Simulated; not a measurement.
# O2Na5CuSe, r2SCAN: a self-consistent calculation at fixed positions

Program: an electronic-structure code (development build), plane waves with its own PAW datasets. The cell is a known structure type with other elements put in, then strained and with its atoms displaced. It was generated, and needn't be a real material.

## Input

Lengths are in Å, energies in eV and positions fractional. Keys for the starting density, mixing and convergence are left out.

```yaml
crystal:
  lattice:
    - [4.794575, -0.076307, -0.007521]
    - [-0.076307, 4.546865, -0.049305]
    - [-0.013541, -0.08877, 8.184749]
  atoms:
    - { symbol: O, position: [0.993964, 0.998726, 0.223387] }
    - { symbol: O, position: [0.995788, 0.000432, 0.78604] }
    - { symbol: Na, position: [0.50249, 0.002399, 0.255986] }
    - { symbol: Na, position: [0.997506, 0.494807, 0.263032] }
    - { symbol: Na, position: [0.513903, 0.994473, 0.742869] }
    - { symbol: Na, position: [0.995302, 0.506673, 0.738841] }
    - { symbol: Cu, position: [0.000967, 0.998457, 0.0004] }
    - { symbol: Na, position: [0.00173, 0.008274, 0.489394] }
    - { symbol: Se, position: [0.504564, 0.501328, 0.497229] }
kpoints:
  mp_grid: { grid: [4, 4, 3], shift: [0.5, 0.5, 0.5] }
magnetization:
  spin_polarized: false
scf:
  occupations: { method: cold, width: 0.0435 }
  lower_state_search: "off"
hamiltonian:
  pseudopotentials: { kind: paw }
  xc: r2scan
basis:
  ecutwfc: 500
```

## Result

- Free energy: -20695.6954 eV per cell, -2299.5217 eV per atom (its zero depends on the PAW datasets)
- Energy extrapolated to zero smearing: -20695.6954 eV per cell
- Valence electrons: 92
- k-points at the start of the run: 24
- Spin: not polarised

Electrons near each atom are the smooth valence density's integral over a sphere (radii in Å: O 0.95, Na 1.40, Cu 1.40, Se 1.40). The spheres may overlap, only waves up to 11 Å⁻¹ are summed, and the values aren't ionic charges.

| Atom | Electrons |
|---|---|
| O 1 | 5.68 |
| O 2 | 5.69 |
| Na 3 | 8.34 |
| Na 4 | 8.40 |
| Na 5 | 8.33 |
| Na 6 | 8.38 |
| Cu 7 | 19.28 |
| Na 8 | 8.37 |
| Se 9 | 15.05 |

Long-wave Fourier components of the smooth valence density, as its integral over the cell times exp(-iG·r), in electrons:

| h k l | d, Å | Re | Im |
|---|---|---|---|
| 0 0 1 | 8.183 | -5.19 | -0.95 |
| 1 0 0 | 4.793 | 22.1 | 1.71 |
| 0 1 0 | 4.544 | 21.9 | 0.13 |
| 1 0 -1 | 4.142 | 24.2 | -0.04 |
| 1 0 1 | 4.129 | 23.0 | -0.74 |
| 0 0 2 | 4.092 | -2.80 | 2.01 |
| 0 1 -1 | 4.010 | 25.2 | 0.82 |
| 0 1 1 | 3.937 | 23.3 | 0.04 |
| 1 -1 0 | 3.353 | 16.0 | 0.57 |
| 1 1 0 | 3.245 | 15.5 | -0.14 |
| 1 0 -2 | 3.118 | 1.53 | -2.33 |
| 1 -1 1 | 3.117 | -0.03 | -0.92 |
| 1 0 2 | 3.106 | 1.66 | 0.08 |
| 1 -1 -1 | 3.088 | 0.40 | 0.45 |

This state isn't known to be the ground state.
